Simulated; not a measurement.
# Ge2CaZn2In, a composed functional: a self-consistent calculation at fixed positions

Program: an electronic-structure code (development build), plane waves with its own PAW datasets. The cell is a crystal's, with a point defect. It was generated, and needn't be a real material.

## Input

Lengths are in Å, energies in eV and positions fractional. Keys for the starting density, mixing and convergence are left out.

```yaml
crystal:
  lattice:
    - [-0.0388, 4.615868, -0.048279]
    - [4.554688, -0.0388, -0.110609]
    - [2.400474, 2.350747, -5.955334]
  atoms:
    - { symbol: Ge, position: [0.386798, 0.382843, 0.22983] }
    - { symbol: Ge, position: [0.613484, 0.626175, 0.772217] }
    - { symbol: Ca, position: [0.994522, 0.993246, 0.996422] }
    - { symbol: Zn, position: [0.749025, 0.257377, 0.497642] }
    - { symbol: Zn, position: [0.24193, 0.74653, 0.508482] }
    - { symbol: In, position: [0.777093, 0.808714, 0.427644] }
kpoints:
  mp_grid: { grid: [3, 3, 2], shift: [0, 0, 0] }
magnetization:
  spin_polarized: false
scf:
  occupations: { method: fermi_dirac }
hamiltonian:
  pseudopotentials: { kind: paw }
  xc:
    exchange: hjs_pbesol
    correlation: pbesol
    exx: { coeff: 0.2, omega: 0.172 }
basis:
  ecutwfc: 420
```

## Result

The hybrid ran on the mesh above. Its free energy and density were then corrected to a 4×4×3 mesh, by adding the change that a PBEsol run showed between the two meshes.

- Free energy: -22444.1657 eV per cell, -3740.6943 eV per atom (its zero depends on the PAW datasets)
- Valence electrons: 75
- k-points at the start of the run: 10
- Spin: not polarised

Electrons near each atom are the smooth valence density's integral over a sphere (radii in Å: Ge 1.40, Ca 1.40, Zn 1.40, In 1.40). The spheres may overlap, only waves up to 11 Å⁻¹ are summed, and the values aren't ionic charges.

| Atom | Electrons |
|---|---|
| Ge 1 | 12.75 |
| Ge 2 | 13.45 |
| Ca 3 | 8.45 |
| Zn 4 | 11.58 |
| Zn 5 | 11.52 |
| In 6 | 12.58 |

Long-wave Fourier components of the smooth valence density, as its integral over the cell times exp(-iG·r), in electrons:

| h k l | d, Å | Re | Im |
|---|---|---|---|
| 0 0 1 | 5.870 | -19.9 | -4.34 |
| 1 0 1 | 4.327 | -7.05 | -8.83 |
| 0 1 1 | 4.314 | -9.93 | -8.65 |
| 1 0 0 | 4.263 | -8.11 | 9.83 |
| 0 1 0 | 4.175 | -6.56 | 9.73 |
| 1 -1 0 | 3.269 | 16.5 | 1.40 |
| 1 1 1 | 3.212 | 16.3 | -0.74 |
| 0 1 2 | 3.041 | 12.3 | 6.53 |
| 1 0 2 | 3.017 | 10.5 | 5.85 |
| 1 0 -1 | 2.953 | 10.6 | -5.90 |
| 0 0 2 | 2.935 | 8.03 | 5.73 |
| 0 1 -1 | 2.898 | 12.3 | -5.04 |
| 1 -1 -1 | 2.880 | 18.2 | 2.76 |
| 1 1 2 | 2.878 | 18.2 | -2.48 |

This state isn't known to be the ground state.
